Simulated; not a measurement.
# ErCo5, r2SCAN +U: a self-consistent calculation at fixed positions

Program: an electronic-structure code (development build), plane waves with its own PAW datasets. The cell matches entry 1524175 of the Crystallography Open Database, at 1.008 times its volume per atom.

## Input

Lengths are in Å, energies in eV and positions fractional. Keys for the starting density, mixing and convergence are left out.

```yaml
crystal:
  lattice:
    - [4.88225201, 0.0, 0.0]
    - [-2.44112601, 4.22815054, 0.0]
    - [0.0, 0.0, 4.01206828]
  atoms:
    - { symbol: Er, position: [0.0, 0.0, 0.0], spin: 3.0 }
    - { symbol: Co, position: [0.5, 0.0, 0.5], spin: 3.0 }
    - { symbol: Co, position: [0.5, 0.5, 0.5], spin: 3.0 }
    - { symbol: Co, position: [0.0, 0.5, 0.5], spin: 3.0 }
    - { symbol: Co, position: [0.3333, 0.6667, 0.0], spin: 3.0 }
    - { symbol: Co, position: [0.6666, 0.3333, 0.0], spin: 3.0 }
kpoints:
  mp_grid: { grid: [4, 4, 5], shift: [0.0, 0.0, 0.0] }
magnetization:
  spin_polarized: true
scf:
  occupations: { method: gaussian, width: 0.0174 }
hamiltonian:
  pseudopotentials: { kind: paw }
  xc: r2scan
  hubbard:
    projectors: all-electron-ortho-atomic
    sites:
      - { species: Co, l: d, u: 3.36, j: 0.98 }
      - { species: Er, l: f, u: 8.07, j: 0.41 }
basis:
  ecutwfc: 500
```

## Result

- Free energy: -37753.0392 eV per cell, -6292.1732 eV per atom (its zero depends on the PAW datasets)
- Energy extrapolated to zero smearing: -37753.0392 eV per cell
- Valence electrons: 107
- k-points at the start of the run: 42 (the crystal's symmetry wasn't imposed)
- Spin: collinear
- Total spin moment of the cell: about 11.4 μB

Electrons near each atom are the smooth valence density's integral over a sphere (radii in Å: Er 1.40, Co 1.39). The spheres may overlap, only waves up to 11 Å⁻¹ are summed, and the values aren't ionic charges. The spin moments are the program's own, from other spheres that don't overlap.

| Atom | Electrons | Spin moment, μB |
|---|---|---|
| Er 1 | 19.91 | 2.81 |
| Co 2 | 16.93 | 1.84 |
| Co 3 | 16.91 | 1.78 |
| Co 4 | 16.92 | 1.81 |
| Co 5 | 16.94 | 1.80 |
| Co 6 | 16.94 | 1.80 |

Long-wave Fourier components of the smooth valence density, as its integral over the cell times exp(-iG·r), in electrons:

| h k l | d, Å | Re | Im |
|---|---|---|---|
| 1 -1 0 | 4.228 | -11.7 | 0.00 |
| 1 0 0 | 4.228 | -11.7 | 0.00 |
| 0 1 0 | 4.228 | -11.7 | 0.00 |
| 0 0 1 | 4.012 | 2.69 | 0.00 |
| 1 -1 1 | 2.910 | 14.1 | 0.00 |
| 1 -1 -1 | 2.910 | 14.1 | 0.00 |
| 1 0 1 | 2.910 | 14.1 | 0.00 |
| 1 0 -1 | 2.910 | 14.0 | 0.00 |
| 0 1 1 | 2.910 | 14.1 | 0.00 |
| 0 1 -1 | 2.910 | 14.0 | 0.00 |
| 2 -1 0 | 2.441 | 23.4 | 0.01 |
| 1 -2 0 | 2.441 | 23.3 | 0.01 |
| 1 1 0 | 2.441 | 23.4 | 0.01 |
| 2 -2 0 | 2.114 | 30.7 | -0.01 |

A later search on this cell and these settings reached a lower state, so the state above isn't the ground state. An open f shell has many self-consistent states, and a run often ends in a higher one.
